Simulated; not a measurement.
# Si2Ni4Mg2Se8, PBE: a self-consistent calculation at fixed positions

Program: an electronic-structure code (development build), plane waves with its own PAW datasets. The cell is a known structure type with other elements put in, then strained and with its atoms displaced. It was generated, and needn't be a real material.

## Input

Lengths are in Å, energies in eV and positions fractional. Keys for the starting density, mixing and convergence are left out.

```yaml
crystal:
  lattice:
    - [7.839331, -0.050927, -0.168227]
    - [-0.043524, 6.835679, 0.252976]
    - [-0.13764, 0.242183, 6.491095]
  atoms:
    - { symbol: Si, position: [0.011395, 0.345538, 0.998799] }
    - { symbol: Si, position: [0.501993, 0.651205, 0.50849] }
    - { symbol: Ni, position: [0.248495, 0.188809, 0.49935] }
    - { symbol: Ni, position: [0.216983, 0.836287, 0.976774] }
    - { symbol: Ni, position: [0.761122, 0.180531, 0.510389] }
    - { symbol: Ni, position: [0.765591, 0.778315, 0.985436] }
    - { symbol: Mg, position: [0.021862, 0.689845, 0.525697] }
    - { symbol: Mg, position: [0.508419, 0.341251, 0.988918] }
    - { symbol: Se, position: [0.21269, 0.13544, 0.159073] }
    - { symbol: Se, position: [0.273592, 0.854795, 0.644763] }
    - { symbol: Se, position: [0.775252, 0.1542, 0.144063] }
    - { symbol: Se, position: [0.714922, 0.841122, 0.634538] }
    - { symbol: Se, position: [0.987053, 0.304896, 0.646157] }
    - { symbol: Se, position: [0.500897, 0.695268, 0.117596] }
    - { symbol: Se, position: [0.993898, 0.683193, 0.116135] }
    - { symbol: Se, position: [0.506623, 0.344105, 0.612404] }
kpoints:
  mp_grid: { grid: [3, 3, 3], shift: [0.0, 0.0, 0.5] }
magnetization:
  spin_polarized: false
scf:
  occupations: { method: cold, width: 0.0847 }
  lower_state_search: "off"
hamiltonian:
  pseudopotentials: { kind: paw }
  xc: pbe
basis:
  ecutwfc: 420
```

## Result

- Free energy: -72235.0806 eV per cell, -4514.6925 eV per atom (its zero depends on the PAW datasets)
- Energy extrapolated to zero smearing: -72235.0820 eV per cell
- Valence electrons: 228
- k-points at the start of the run: 14
- Spin: not polarised

Electrons near each atom are the smooth valence density's integral over a sphere (radii in Å: Si 1.40, Ni 1.38, Mg 1.40, Se 1.40). The spheres may overlap, only waves up to 11 Å⁻¹ are summed, and the values aren't ionic charges.

| Atom | Electrons |
|---|---|
| Si 1 | 3.41 |
| Si 2 | 3.57 |
| Ni 3 | 17.67 |
| Ni 4 | 17.83 |
| Ni 5 | 17.80 |
| Ni 6 | 18.00 |
| Mg 7 | 8.97 |
| Mg 8 | 8.97 |
| Se 9 | 15.20 |
| Se 10 | 15.25 |
| Se 11 | 15.08 |
| Se 12 | 15.25 |
| Se 13 | 15.32 |
| Se 14 | 15.08 |
| Se 15 | 15.49 |
| Se 16 | 15.33 |

Long-wave Fourier components of the smooth valence density, as its integral over the cell times exp(-iG·r), in electrons:

| h k l | d, Å | Re | Im |
|---|---|---|---|
| 1 0 0 | 7.834 | 6.81 | 1.85 |
| 0 1 0 | 6.821 | 24.4 | 2.91 |
| 0 0 1 | 6.473 | -0.11 | 7.40 |
| 1 -1 0 | 5.171 | 6.38 | -11.3 |
| 1 1 0 | 5.118 | 6.88 | -3.58 |
| 1 0 -1 | 5.096 | 1.12 | 6.61 |
| 1 0 1 | 4.890 | -0.69 | -2.92 |
| 0 1 1 | 4.879 | -6.08 | 46.1 |
| 0 1 -1 | 4.532 | 0.92 | 50.1 |
| 1 -1 -1 | 4.216 | 7.63 | -4.15 |
| 1 1 1 | 4.070 | 5.22 | -1.63 |
| 1 1 -1 | 3.961 | 4.18 | -1.87 |
| 2 0 0 | 3.917 | -36.6 | -6.23 |
| 1 -1 1 | 3.885 | 8.56 | -14.8 |

This state isn't known to be the ground state.
